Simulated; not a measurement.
# Sb2I6, r2SCAN: a self-consistent calculation at fixed positions

Program: an electronic-structure code (development build), plane waves with its own PAW datasets. The cell is strained, with displaced atoms. It was generated, and needn't be a real material.

## Input

Lengths are in Å, energies in eV and positions fractional. Keys for the starting density, mixing and convergence are left out.

```yaml
crystal:
  lattice:
    - [3.830737, 6.642495, -0.202827]
    - [-3.658848, 6.543255, -0.08787]
    - [-0.164364, -4.551565, 6.859977]
  atoms:
    - { symbol: Sb, position: [0.118397, 0.148434, 0.490546] }
    - { symbol: Sb, position: [0.80122, 0.817292, 0.44106] }
    - { symbol: I, position: [0.45836, 0.053321, 0.254518] }
    - { symbol: I, position: [0.715626, 0.417664, 0.212076] }
    - { symbol: I, position: [0.056172, 0.733108, 0.228432] }
    - { symbol: I, position: [0.580296, 0.923137, 0.755908] }
    - { symbol: I, position: [0.280584, 0.577705, 0.758023] }
    - { symbol: I, position: [0.913545, 0.255445, 0.744767] }
kpoints:
  mp_grid: { grid: [3, 3, 3], shift: [0.5, 0.5, 0.5] }
magnetization:
  spin_polarized: false
scf:
  occupations: { method: gaussian, width: 0.0286 }
  lower_state_search: "off"
hamiltonian:
  pseudopotentials: { kind: paw }
  xc: r2scan
basis:
  ecutwfc: 500
```

## Result

- Free energy: -58168.1261 eV per cell, -7271.0158 eV per atom (its zero depends on the PAW datasets)
- Energy extrapolated to zero smearing: -58168.1261 eV per cell
- Valence electrons: 132
- k-points at the start of the run: 14
- Spin: not polarised

Electrons near each atom are the smooth valence density's integral over a sphere (radii in Å: Sb 1.40, I 1.40). The spheres may overlap, only waves up to 11 Å⁻¹ are summed, and the values aren't ionic charges.

| Atom | Electrons |
|---|---|
| Sb 1 | 12.78 |
| Sb 2 | 13.00 |
| I 3 | 15.20 |
| I 4 | 15.06 |
| I 5 | 15.07 |
| I 6 | 15.04 |
| I 7 | 15.05 |
| I 8 | 15.05 |

Long-wave Fourier components of the smooth valence density, as the integral over the cell of the density times exp(-iG·r), in electrons:

| h k l | d, Å | Re | Im |
|---|---|---|---|
| 0 0 1 | 6.756 | -19.2 | -4.65 |
| 1 1 -1 | 6.347 | 5.07 | -1.83 |
| 1 0 0 | 6.170 | 6.54 | 9.13 |
| 0 1 0 | 6.144 | 11.8 | 3.06 |
| 1 0 -1 | 5.646 | -20.8 | 0.98 |
| 0 1 -1 | 5.424 | -22.2 | 3.47 |
| 1 1 0 | 5.413 | -9.71 | -0.49 |
| 1 1 -2 | 4.105 | 0.17 | 2.76 |
| 0 1 1 | 3.990 | -7.51 | -1.58 |
| 1 0 1 | 3.923 | -3.02 | -1.76 |
| 2 1 -1 | 3.830 | -21.8 | 7.52 |
| 1 2 -1 | 3.746 | -10.6 | 4.28 |
| 1 -1 0 | 3.743 | -14.9 | 5.57 |
| 1 0 -2 | 3.529 | 14.8 | -2.13 |

This state isn't known to be the ground state.
